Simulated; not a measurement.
# MgAlF5, a composed functional: a self-consistent calculation at fixed positions

Program: an electronic-structure code (development build), plane waves with its own PAW datasets. The cell is a known structure type with other elements put in, at an estimated volume, with no exact symmetry. It was generated, and needn't be a real material.

## Input

Lengths are in Å, energies in eV and positions fractional. Keys for the starting density, mixing and convergence are left out.

```yaml
crystal:
  lattice:
    - [-0.0125251, -0.03717766, 3.48531233]
    - [3.43829189, -3.00104288, 1.76193466]
    - [3.46489893, 3.01775855, -1.78762743]
  atoms:
    - { symbol: Mg, position: [0.033219, 0.990065, 0.026763] }
    - { symbol: Al, position: [0.980183, 0.498714, 0.49903] }
    - { symbol: F, position: [0.97593, 0.757502, 0.734026] }
    - { symbol: F, position: [0.990884, 0.265834, 0.253419] }
    - { symbol: F, position: [0.520125, 0.485453, 0.526652] }
    - { symbol: F, position: [0.727352, 0.790363, 0.201107] }
    - { symbol: F, position: [0.28074, 0.232649, 0.815839] }
kpoints:
  mp_grid: { grid: [6, 4, 4], shift: [0.0, 0.5, 0.0] }
magnetization:
  spin_polarized: false
scf:
  occupations: { method: fermi_dirac }
  lower_state_search: "off"
hamiltonian:
  pseudopotentials: { kind: paw }
  xc: { exchange: { b88: 0.23, slater: 0.77 }, correlation: pbesol }
basis:
  ecutwfc: 420
```

## Result

- Free energy: -6379.8056 eV per cell, -911.4008 eV per atom (its zero depends on the PAW datasets)
- Energy extrapolated to zero smearing: -6379.8056 eV per cell
- Valence electrons: 48
- k-points at the start of the run: 48
- Spin: not polarised

Electrons near each atom are the smooth valence density's integral over a sphere (radii in Å: Mg 1.40, Al 1.40, F 0.96). The spheres may overlap, only waves up to 11 Å⁻¹ are summed, and the values aren't ionic charges.

| Atom | Electrons |
|---|---|
| Mg 1 | 10.24 |
| Al 2 | 6.39 |
| F 3 | 6.82 |
| F 4 | 6.86 |
| F 5 | 6.84 |
| F 6 | 6.78 |
| F 7 | 6.78 |

Long-wave Fourier components of the smooth valence density, as its integral over the cell times exp(-iG·r), in electrons:

| h k l | d, Å | Re | Im |
|---|---|---|---|
| 0 0 1 | 4.531 | 4.25 | -0.51 |
| 0 1 0 | 4.510 | 2.53 | -0.25 |
| 0 1 1 | 3.451 | 13.5 | -2.26 |
| 1 0 -1 | 3.120 | 1.07 | -0.46 |
| 1 1 0 | 3.102 | 0.19 | -0.25 |
| 1 1 -1 | 3.039 | 9.11 | -0.42 |
| 0 1 -1 | 2.990 | 14.2 | 1.96 |
| 1 0 0 | 2.983 | 11.0 | 0.47 |
| 1 0 -2 | 2.291 | -12.1 | -0.74 |
| 1 2 0 | 2.271 | -9.04 | -0.08 |
| 0 0 2 | 2.265 | -5.53 | -3.52 |
| 1 -1 -1 | 2.261 | -7.14 | -1.62 |
| 0 2 0 | 2.255 | -6.60 | 4.12 |
| 1 1 1 | 2.253 | -10.4 | -1.17 |

This state isn't known to be the ground state.
